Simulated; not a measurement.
# Te10Hf2, PBE: a self-consistent calculation at fixed positions

Program: an electronic-structure code (development build), plane waves with its own PAW datasets. The cell is strained, with displaced atoms. It was generated, and needn't be a real material.

## Input

Lengths are in Å, energies in eV and positions fractional. Keys for the starting density, mixing and convergence are left out.

```yaml
crystal:
  lattice:
    - [3.810113, -0.006836, -0.003285]
    - [1.91752, -7.063241, 0.005647]
    - [0.011348, 0.013811, -13.235195]
  atoms:
    - { symbol: Te, position: [0.657085, 0.673163, 0.759988] }
    - { symbol: Te, position: [0.341091, 0.347078, 0.24947] }
    - { symbol: Te, position: [0.215927, 0.593573, 0.566076] }
    - { symbol: Te, position: [0.80233, 0.407174, 0.057564] }
    - { symbol: Te, position: [0.77951, 0.412251, 0.431129] }
    - { symbol: Te, position: [0.198275, 0.575859, 0.934084] }
    - { symbol: Hf, position: [0.314084, 0.377658, 0.755866] }
    - { symbol: Hf, position: [0.675186, 0.624658, 0.251383] }
    - { symbol: Te, position: [0.926145, 0.135426, 0.844319] }
    - { symbol: Te, position: [0.071834, 0.864402, 0.353168] }
    - { symbol: Te, position: [0.10219, 0.857614, 0.153343] }
    - { symbol: Te, position: [0.948614, 0.131528, 0.648339] }
kpoints:
  mp_grid: { grid: [5, 3, 2], shift: [0.5, 0.0, 0.0] }
magnetization:
  spin_polarized: false
scf:
  occupations: { method: fermi_dirac }
  lower_state_search: "off"
hamiltonian:
  pseudopotentials: { kind: paw }
  xc: pbe
basis:
  ecutwfc: 420
```

## Result

- Free energy: -101245.3858 eV per cell, -8437.1155 eV per atom (its zero depends on the PAW datasets)
- Energy extrapolated to zero smearing: -101245.3399 eV per cell
- Valence electrons: 212
- k-points at the start of the run: 16
- Spin: not polarised

Electrons near each atom are the smooth valence density's integral over a sphere (radii in Å: Te 1.40, Hf 1.40). The spheres may overlap, only waves up to 11 Å⁻¹ are summed, and the values aren't ionic charges.

| Atom | Electrons |
|---|---|
| Te 1 | 14.22 |
| Te 2 | 14.28 |
| Te 3 | 14.10 |
| Te 4 | 14.17 |
| Te 5 | 14.12 |
| Te 6 | 14.21 |
| Hf 7 | 24.18 |
| Hf 8 | 24.24 |
| Te 9 | 14.27 |
| Te 10 | 14.20 |
| Te 11 | 14.24 |
| Te 12 | 14.20 |

Long-wave Fourier components of the smooth valence density, as its integral over the cell times exp(-iG·r), in electrons:

| h k l | d, Å | Re | Im |
|---|---|---|---|
| 0 0 1 | 13.235 | 1.06 | 0.66 |
| 0 1 0 | 7.060 | -60.0 | 0.97 |
| 0 0 2 | 6.618 | -54.6 | 5.09 |
| 0 1 -1 | 6.234 | -34.4 | -3.09 |
| 0 1 1 | 6.224 | 28.9 | -0.21 |
| 0 1 -2 | 4.833 | 3.28 | 2.08 |
| 0 1 2 | 4.823 | 4.67 | -5.33 |
| 0 0 3 | 4.412 | -2.67 | 0.08 |
| 0 1 -3 | 3.745 | 20.9 | 0.72 |
| 0 1 3 | 3.738 | -20.4 | -3.93 |
| 1 1 0 | 3.682 | 30.2 | -2.01 |
| 1 0 0 | 3.675 | 21.5 | -3.53 |
| 1 1 1 | 3.548 | -23.6 | -2.99 |
| 1 1 -1 | 3.546 | 16.3 | 3.06 |

This state isn't known to be the ground state.
